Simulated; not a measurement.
# Co4Sb4S4, a composed functional: a self-consistent calculation at fixed positions

Program: an electronic-structure code (development build), plane waves with its own PAW datasets. The cell is a slab in vacuum. It was generated, and needn't be a real material.

## Input

Lengths are in Å, energies in eV and positions fractional. Keys for the starting density, mixing and convergence are left out.

```yaml
crystal:
  lattice:
    - [6.833057, 0.0, 0.0]
    - [-0.047582, 4.856419, 0.0]
    - [0.0, 0.0, 21.86062337]
  atoms:
    - { symbol: Co, position: [0.952263, 0.280254, 0.39077109] }
    - { symbol: Co, position: [0.664861, 0.282495, 0.52092196] }
    - { symbol: Co, position: [0.441481, 0.725949, 0.38882697] }
    - { symbol: Co, position: [0.159842, 0.741778, 0.52498723] }
    - { symbol: Sb, position: [0.220805, 0.043873, 0.44236498] }
    - { symbol: Sb, position: [0.933553, 0.039928, 0.57419073] }
    - { symbol: Sb, position: [0.713422, 0.950027, 0.44011288] }
    - { symbol: Sb, position: [0.444973, 0.947495, 0.57478666] }
    - { symbol: S, position: [0.399131, 0.441041, 0.47194761] }
    - { symbol: S, position: [0.128874, 0.465073, 0.60708103] }
    - { symbol: S, position: [0.898049, 0.549881, 0.47188281] }
    - { symbol: S, position: [0.626713, 0.522136, 0.61117303] }
kpoints:
  mp_grid: { grid: [3, 4, 1], shift: [0.5, 0.5, 0.0] }
magnetization:
  spin_polarized: false
scf:
  occupations: { method: cold, width: 0.0581 }
  lower_state_search: "off"
hamiltonian:
  pseudopotentials: { kind: paw }
  xc: { exchange: { b88: 0.63, slater: 0.37 }, correlation: lyp }
efield:
  axis: 3
  dipole_correction: true
basis:
  ecutwfc: 420
```

## Result

- Free energy: -49601.6849 eV per cell, -4133.4737 eV per atom (its zero depends on the PAW datasets)
- Energy extrapolated to zero smearing: -49601.6864 eV per cell
- Valence electrons: 152
- k-points at the start of the run: 6
- Spin: not polarised

Electrons near each atom are the smooth valence density's integral over a sphere (radii in Å: Co 1.39, Sb 1.40, S 1.32). The spheres may overlap, only waves up to 11 Å⁻¹ are summed, and the values aren't ionic charges.

| Atom | Electrons |
|---|---|
| Co 1 | 16.58 |
| Co 2 | 17.26 |
| Co 3 | 16.57 |
| Co 4 | 17.31 |
| Sb 5 | 13.41 |
| Sb 6 | 13.15 |
| Sb 7 | 13.34 |
| Sb 8 | 13.12 |
| S 9 | 5.51 |
| S 10 | 5.22 |
| S 11 | 5.51 |
| S 12 | 5.18 |

Long-wave Fourier components of the smooth valence density, as its integral over the cell times exp(-iG·r), in electrons:

| h k l | d, Å | Re | Im |
|---|---|---|---|
| 0 0 1 | 21.861 | -134 | -8.56 |
| 0 0 2 | 10.930 | 88.6 | 12.2 |
| 0 0 3 | 7.287 | -34.1 | -8.34 |
| 1 0 0 | 6.833 | -0.22 | -0.04 |
| 1 0 1 | 6.522 | -0.63 | 0.06 |
| 1 0 -1 | 6.522 | 0.71 | -0.23 |
| 1 0 2 | 5.794 | 1.20 | 0.10 |
| 1 0 -2 | 5.794 | -0.53 | 0.70 |
| 0 0 4 | 5.465 | -9.40 | -1.90 |
| 1 0 3 | 4.984 | -0.98 | -0.29 |
| 1 0 -3 | 4.984 | -0.09 | -1.23 |
| 0 1 0 | 4.856 | 19.7 | 1.12 |
| 0 1 1 | 4.741 | -19.2 | -0.32 |
| 0 1 -1 | 4.741 | -18.6 | -1.37 |

This state isn't known to be the ground state.
